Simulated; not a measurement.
# AlBr3, PBE: a self-consistent calculation at fixed positions

Program: an electronic-structure code (development build), plane waves with its own PAW datasets. The system is an isolated atom, molecule or cluster in a periodic box.

## Input

Lengths are in Å, energies in eV and positions fractional. Keys for the starting density, mixing and convergence are left out.

```yaml
crystal:
  lattice:
    - [13.338148, 0.0, 0.0]
    - [0.0, 13.338148, 0.0]
    - [0.0, 0.0, 13.338148]
  atoms:
    - { symbol: Al, position: [0.5, 0.5, 0.5] }
    - { symbol: Br, position: [0.659584937, 0.5, 0.565560175] }
    - { symbol: Br, position: [0.420207531, 0.63820461, 0.565560175] }
    - { symbol: Br, position: [0.420207531, 0.36179539, 0.565560175] }
kpoints:
  mp_grid: { grid: [1, 1, 1], shift: [0.0, 0.0, 0.0] }
magnetization:
  spin_polarized: false
scf:
  occupations: { method: fermi_dirac, width: 0.0131 }
  lower_state_search: "off"
hamiltonian:
  pseudopotentials: { kind: paw }
  xc: pbe
basis:
  ecutwfc: 420
```

## Result

- Free energy: -8889.9674 eV per cell, -2222.4918 eV per atom (its zero depends on the PAW datasets)
- Energy extrapolated to zero smearing: -8889.9674 eV per cell
- Valence electrons: 24
- k-points at the start of the run: 1
- Spin: not polarised

Electrons near each atom are the smooth valence density's integral over a sphere (radii in Å: Al 1.40, Br 1.40). The spheres may overlap, only waves up to 11 Å⁻¹ are summed, and the values aren't ionic charges.

| Atom | Electrons |
|---|---|
| Al 1 | 2.17 |
| Br 2 | 6.07 |
| Br 3 | 6.07 |
| Br 4 | 6.07 |

Long-wave Fourier components of the smooth valence density, as its integral over the cell times exp(-iG·r), in electrons:

| h k l | d, Å | Re | Im |
|---|---|---|---|
| 0 0 1 | 13.338 | -21.2 | 8.24 |
| 0 1 0 | 13.338 | -18.0 | 0.00 |
| 1 0 0 | 13.338 | -18.0 | -0.79 |
| 0 1 1 | 9.431 | 15.9 | -6.07 |
| 0 1 -1 | 9.431 | 15.9 | 6.07 |
| 1 0 1 | 9.431 | 16.2 | -5.38 |
| 1 0 -1 | 9.431 | 15.6 | 6.76 |
| 1 1 0 | 9.431 | 13.0 | -1.41 |
| 1 -1 0 | 9.431 | 13.0 | -1.41 |
| 1 1 1 | 7.701 | -11.0 | 5.53 |
| 1 1 -1 | 7.701 | -12.0 | -3.04 |
| 1 -1 1 | 7.701 | -11.0 | 5.53 |
| 1 -1 -1 | 7.701 | -12.0 | -3.04 |
| 0 0 2 | 6.669 | 14.1 | -13.1 |

This state isn't known to be the ground state.
